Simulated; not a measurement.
# Cu3NbS3Pb, HSE06: a self-consistent calculation at fixed positions

Program: an electronic-structure code (development build), plane waves with its own PAW datasets. The cell is a crystal's, with a point defect. It was generated, and needn't be a real material.

## Input

Lengths are in Å, energies in eV and positions fractional. Keys for the starting density, mixing and convergence are left out.

```yaml
crystal:
  lattice:
    - [5.785411, -0.046361, 0.163739]
    - [-0.046361, 5.523231, 0.089623]
    - [0.163739, 0.089623, 5.666605]
  atoms:
    - { symbol: Cu, position: [0.481792, 0.984889, 0.017861] }
    - { symbol: Cu, position: [0.956095, 0.504978, 0.031393] }
    - { symbol: Cu, position: [0.013225, 0.001292, 0.482307] }
    - { symbol: Nb, position: [0.007833, 0.988937, 0.99058] }
    - { symbol: S, position: [0.224847, 0.264227, 0.219827] }
    - { symbol: S, position: [0.233707, 0.747545, 0.778179] }
    - { symbol: S, position: [0.761997, 0.743517, 0.260827] }
    - { symbol: Pb, position: [0.780978, 0.239102, 0.749853] }
kpoints:
  mp_grid: { grid: [2, 2, 2], shift: [0, 0, 0] }
magnetization:
  spin_polarized: false
scf:
  occupations: { method: methfessel_paxton, width: 0.1992 }
hamiltonian:
  pseudopotentials: { kind: paw }
  xc: hse06
total_charge: -1
basis:
  ecutwfc: 420
```

## Result

The hybrid ran on the mesh above. Its free energy and density were then corrected to a 3×3×3 mesh, by adding the change that a PBE run showed between the two meshes.

- Free energy: -39036.5801 eV per cell, -4879.5725 eV per atom (its zero depends on the PAW datasets)
- Valence electrons: 103
- k-points at the start of the run: 8
- Spin: not polarised

Electrons near each atom are the smooth valence density's integral over a sphere (radii in Å: Cu 1.40, Nb 1.40, S 1.32, Pb 1.40). The spheres may overlap, only waves up to 11 Å⁻¹ are summed, and the values aren't ionic charges.

| Atom | Electrons |
|---|---|
| Cu 1 | 18.54 |
| Cu 2 | 19.02 |
| Cu 3 | 18.77 |
| Nb 4 | 11.91 |
| S 5 | 5.46 |
| S 6 | 5.54 |
| S 7 | 5.50 |
| Pb 8 | 12.57 |

Long-wave Fourier components of the smooth valence density, as its integral over the cell times exp(-iG·r), in electrons:

| h k l | d, Å | Re | Im |
|---|---|---|---|
| 1 0 0 | 5.778 | 31.4 | 7.45 |
| 0 0 1 | 5.657 | 29.0 | 0.07 |
| 0 1 0 | 5.521 | 27.8 | -3.89 |
| 1 0 1 | 4.164 | -13.0 | 0.60 |
| 1 -1 0 | 4.027 | -12.4 | -4.80 |
| 0 1 1 | 4.017 | -1.14 | 3.70 |
| 1 1 0 | 3.956 | -0.86 | -9.45 |
| 1 0 -1 | 3.931 | -2.71 | 2.92 |
| 0 1 -1 | 3.888 | -13.4 | 1.27 |
| 1 1 1 | 3.342 | -37.4 | 15.5 |
| 1 -1 1 | 3.306 | -39.7 | -18.0 |
| 1 -1 -1 | 3.256 | -34.5 | 8.82 |
| 1 1 -1 | 3.151 | -35.5 | -24.7 |
| 2 0 0 | 2.889 | 33.1 | 9.62 |

This state isn't known to be the ground state.
